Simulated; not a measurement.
# Gd2Ru4Si2C2, PBE: a self-consistent calculation at fixed positions

Program: an electronic-structure code (development build), plane waves with its own PAW datasets. The cell is strained, with displaced atoms. It was generated, and needn't be a real material.

## Input

Lengths are in Å, energies in eV and positions fractional. Keys for the starting density, mixing and convergence are left out.

```yaml
crystal:
  lattice:
    - [3.950136, -0.056045, 0.006653]
    - [2.056055, -5.566841, -0.127818]
    - [-0.012432, -0.169591, -7.000385]
  atoms:
    - { symbol: Gd, position: [0.02249, 0.911355, 0.736162] }
    - { symbol: Gd, position: [0.945518, 0.117427, 0.246153] }
    - { symbol: Ru, position: [0.671963, 0.660899, 0.43026] }
    - { symbol: Ru, position: [0.319731, 0.329988, 0.910661] }
    - { symbol: Ru, position: [0.302799, 0.349323, 0.553657] }
    - { symbol: Ru, position: [0.653324, 0.691336, 0.058642] }
    - { symbol: Si, position: [0.782317, 0.4802, 0.743815] }
    - { symbol: Si, position: [0.220267, 0.528968, 0.260161] }
    - { symbol: C, position: [0.502923, 0.012484, 0.992094] }
    - { symbol: C, position: [0.515327, 0.004935, 0.481268] }
kpoints:
  mp_grid: { grid: [5, 3, 3], shift: [0.5, 0.5, 0.5] }
magnetization:
  spin_polarized: false
scf:
  occupations: { method: fermi_dirac }
  lower_state_search: "off"
hamiltonian:
  pseudopotentials: { kind: paw }
  xc: pbe
basis:
  ecutwfc: 420
```

## Result

- Free energy: -43942.8669 eV per cell, -4394.2867 eV per atom (its zero depends on the PAW datasets)
- Energy extrapolated to zero smearing: -43941.9956 eV per cell
- Valence electrons: 116
- k-points at the start of the run: 23
- Spin: not polarised

Electrons near each atom are the smooth valence density's integral over a sphere (radii in Å: Gd 1.40, Ru 1.40, Si 1.40, C 1.06). The spheres may overlap, only waves up to 11 Å⁻¹ are summed, and the values aren't ionic charges.

| Atom | Electrons |
|---|---|
| Gd 1 | 15.87 |
| Gd 2 | 15.88 |
| Ru 3 | 15.62 |
| Ru 4 | 15.70 |
| Ru 5 | 15.67 |
| Ru 6 | 15.57 |
| Si 7 | 4.05 |
| Si 8 | 3.98 |
| C 9 | 4.13 |
| C 10 | 3.80 |

Long-wave Fourier components of the smooth valence density, as the integral over the cell of the density times exp(-iG·r), in electrons:

| h k l | d, Å | Re | Im |
|---|---|---|---|
| 0 0 1 | 6.994 | -2.33 | 0.84 |
| 0 1 0 | 5.532 | -1.64 | -1.11 |
| 0 1 1 | 4.444 | 5.39 | 0.61 |
| 0 1 -1 | 4.241 | 0.80 | 0.57 |
| 1 1 0 | 3.754 | -8.55 | 0.07 |
| 1 0 0 | 3.686 | -1.49 | 1.04 |
| 0 0 2 | 3.497 | 7.01 | 2.48 |
| 1 1 1 | 3.324 | -21.4 | -2.45 |
| 1 1 -1 | 3.291 | 19.4 | -0.36 |
| 1 0 -1 | 3.288 | -20.4 | -0.42 |
| 1 0 1 | 3.234 | 15.4 | 2.46 |
| 0 1 2 | 3.022 | -19.1 | -0.08 |
| 0 1 -2 | 2.894 | -24.7 | 6.73 |
| 0 2 0 | 2.766 | -7.21 | 0.49 |

This state isn't known to be the ground state. Spin polarisation was switched off, and a magnetic state may lie much lower.
